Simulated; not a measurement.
# S4Si4Fe4, r2SCAN: a self-consistent calculation at fixed positions

Program: an electronic-structure code (development build), plane waves with its own PAW datasets. The cell is a known structure type with other elements put in, at an estimated volume. It was generated, and needn't be a real material.

## Input

Lengths are in Å, energies in eV and positions fractional. Keys for the starting density, mixing and convergence are left out.

```yaml
crystal:
  lattice:
    - [3.38365794, 0.0, 7.69056553]
    - [0.0, 3.38365794, 0.0]
    - [3.38365794, 0.0, -7.69056553]
  atoms:
    - { symbol: S, position: [0.311, 0.5, 0.689], spin: 0.0 }
    - { symbol: S, position: [0.811, 0.5, 0.189], spin: 0.0 }
    - { symbol: S, position: [0.439, 0.0, 0.061], spin: 0.0 }
    - { symbol: S, position: [0.939, 0.0, 0.561], spin: 0.0 }
    - { symbol: Si, position: [0.0, 0.0, 0.0], spin: 0.0 }
    - { symbol: Si, position: [0.5, 0.0, 0.5], spin: 0.0 }
    - { symbol: Si, position: [0.25, 0.5, 0.25], spin: 0.0 }
    - { symbol: Si, position: [0.75, 0.5, 0.75], spin: 0.0 }
    - { symbol: Fe, position: [0.13625, 0.5, 0.86375], spin: 4.0 }
    - { symbol: Fe, position: [0.63625, 0.5, 0.36375], spin: 4.0 }
    - { symbol: Fe, position: [0.11375, 0.0, 0.38625], spin: 4.0 }
    - { symbol: Fe, position: [0.61375, 0.0, 0.88625], spin: 4.0 }
kpoints:
  mp_grid: { grid: [3, 5, 3], shift: [0.5, 0.5, 0.5] }
magnetization:
  spin_polarized: true
scf:
  occupations: { method: fermi_dirac }
hamiltonian:
  pseudopotentials: { kind: paw }
  xc: r2scan
basis:
  ecutwfc: 500
```

## Result

- Free energy: -24122.0913 eV per cell, -2010.1743 eV per atom (its zero depends on the PAW datasets)
- Energy extrapolated to zero smearing: -24122.0101 eV per cell
- Valence electrons: 104
- k-points at the start of the run: 12
- Spin: collinear
- Total spin moment of the cell: about 14.7 μB

Electrons near each atom are the smooth valence density's integral over a sphere (radii in Å: S 1.32, Si 1.40, Fe 1.40). The spheres may overlap, only waves up to 11 Å⁻¹ are summed, and the values aren't ionic charges. The spin moments are the program's own, from other spheres that don't overlap.

| Atom | Electrons | Spin moment, μB |
|---|---|---|
| S 1 | 5.38 | 0.22 |
| S 2 | 5.38 | 0.22 |
| S 3 | 5.38 | 0.22 |
| S 4 | 5.38 | 0.22 |
| Si 5 | 3.70 | 0.05 |
| Si 6 | 3.70 | 0.05 |
| Si 7 | 3.70 | 0.05 |
| Si 8 | 3.70 | 0.05 |
| Fe 9 | 15.33 | 3.34 |
| Fe 10 | 15.33 | 3.34 |
| Fe 11 | 15.33 | 3.34 |
| Fe 12 | 15.33 | 3.34 |

Long-wave Fourier components of the smooth valence density, as its integral over the cell times exp(-iG·r), in electrons:

| h k l | d, Å | Re | Im |
|---|---|---|---|
| 1 0 -1 | 7.691 | -10.6 | 0.00 |
| 2 0 -2 | 3.845 | -41.1 | 0.00 |
| 0 0 2 | 3.097 | 0.00 | 38.0 |
| 1 1 -1 | 3.097 | 0.00 | 38.0 |
| 1 -1 -1 | 3.097 | 0.00 | 38.0 |
| 2 0 0 | 3.097 | 0.00 | -38.0 |
| 3 0 -3 | 2.563 | 24.3 | 0.00 |
| 1 0 -3 | 2.540 | 0.00 | 3.73 |
| 2 1 -2 | 2.540 | 0.00 | -3.75 |
| 2 -1 -2 | 2.540 | 0.00 | -3.75 |
| 3 0 -1 | 2.540 | 0.00 | 3.73 |
| 1 1 1 | 2.393 | -43.9 | 0.00 |
| 1 -1 1 | 2.393 | -43.9 | 0.00 |
| 0 1 2 | 2.285 | 10.2 | 0.00 |

This state isn't known to be the ground state.
